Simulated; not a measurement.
# PtCoCl6, PBE: a self-consistent calculation at fixed positions

Program: an electronic-structure code (development build), plane waves with its own PAW datasets. The cell is a slab in vacuum. It was generated, and needn't be a real material.

## Input

Lengths are in Å, energies in eV and positions fractional. Keys for the starting density, mixing and convergence are left out.

```yaml
crystal:
  lattice:
    - [6.400757, 0.0, 0.0]
    - [2.988225, -10.786349, 0.0]
    - [0.0, 0.0, 11.359151]
  atoms:
    - { symbol: Pt, position: [0.715051, 0.625996, 0.242473] }
    - { symbol: Co, position: [0.36554, 0.327398, 0.115172] }
    - { symbol: Cl, position: [0.056244, 0.524802, 0.148385] }
    - { symbol: Cl, position: [0.626578, 0.439147, 0.209647] }
    - { symbol: Cl, position: [0.579474, 0.670785, 0.051891] }
    - { symbol: Cl, position: [0.672251, 0.120805, 0.082911] }
    - { symbol: Cl, position: [0.104301, 0.220564, 0.014736] }
    - { symbol: Cl, position: [0.14932, 0.980739, 0.179142] }
kpoints:
  mp_grid: { grid: [3, 2, 1], shift: [0.5, 0.0, 0.0] }
magnetization:
  spin_polarized: true
scf:
  occupations: { method: fermi_dirac }
hamiltonian:
  pseudopotentials: { kind: paw }
  xc: pbe
basis:
  ecutwfc: 420
```

## Result

- Free energy: -24122.5522 eV per cell, -3015.3190 eV per atom (its zero depends on the PAW datasets)
- Energy extrapolated to zero smearing: -24122.4257 eV per cell
- Valence electrons: 77
- k-points at the start of the run: 4
- Spin: collinear
- Total spin moment of the cell: about 3.1 μB

Electrons near each atom are the smooth valence density's integral over a sphere (radii in Å: Pt 1.40, Co 1.39, Cl 1.28). The spheres may overlap, only waves up to 11 Å⁻¹ are summed, and the values aren't ionic charges. The spin moments are the program's own, from other spheres that don't overlap.

| Atom | Electrons | Spin moment, μB |
|---|---|---|
| Pt 1 | 16.68 | -0.59 |
| Co 2 | 15.65 | 2.46 |
| Cl 3 | 6.14 | -0.09 |
| Cl 4 | 6.17 | -0.06 |
| Cl 5 | 6.10 | -0.10 |
| Cl 6 | 5.97 | 0.35 |
| Cl 7 | 5.98 | 0.39 |
| Cl 8 | 5.88 | 0.75 |

Long-wave Fourier components of the smooth valence density, as its integral over the cell times exp(-iG·r), in electrons:

| h k l | d, Å | Re | Im |
|---|---|---|---|
| 0 0 1 | 11.359 | 40.6 | -51.9 |
| 0 1 0 | 10.786 | -22.7 | -8.31 |
| 0 1 1 | 7.822 | -5.77 | 5.71 |
| 0 1 -1 | 7.822 | -6.85 | -34.2 |
| 1 0 0 | 6.168 | -11.8 | 5.54 |
| 1 1 0 | 6.103 | -10.5 | -8.04 |
| 0 0 2 | 5.680 | -10.5 | -39.0 |
| 1 0 1 | 5.421 | 1.90 | 2.62 |
| 1 0 -1 | 5.421 | -14.9 | -15.2 |
| 0 2 0 | 5.393 | -1.58 | -11.5 |
| 1 1 1 | 5.376 | -12.2 | 9.92 |
| 1 1 -1 | 5.376 | 0.88 | -2.93 |
| 0 1 2 | 5.026 | 0.14 | -4.84 |
| 0 1 -2 | 5.026 | 25.7 | -23.5 |

This state isn't known to be the ground state.
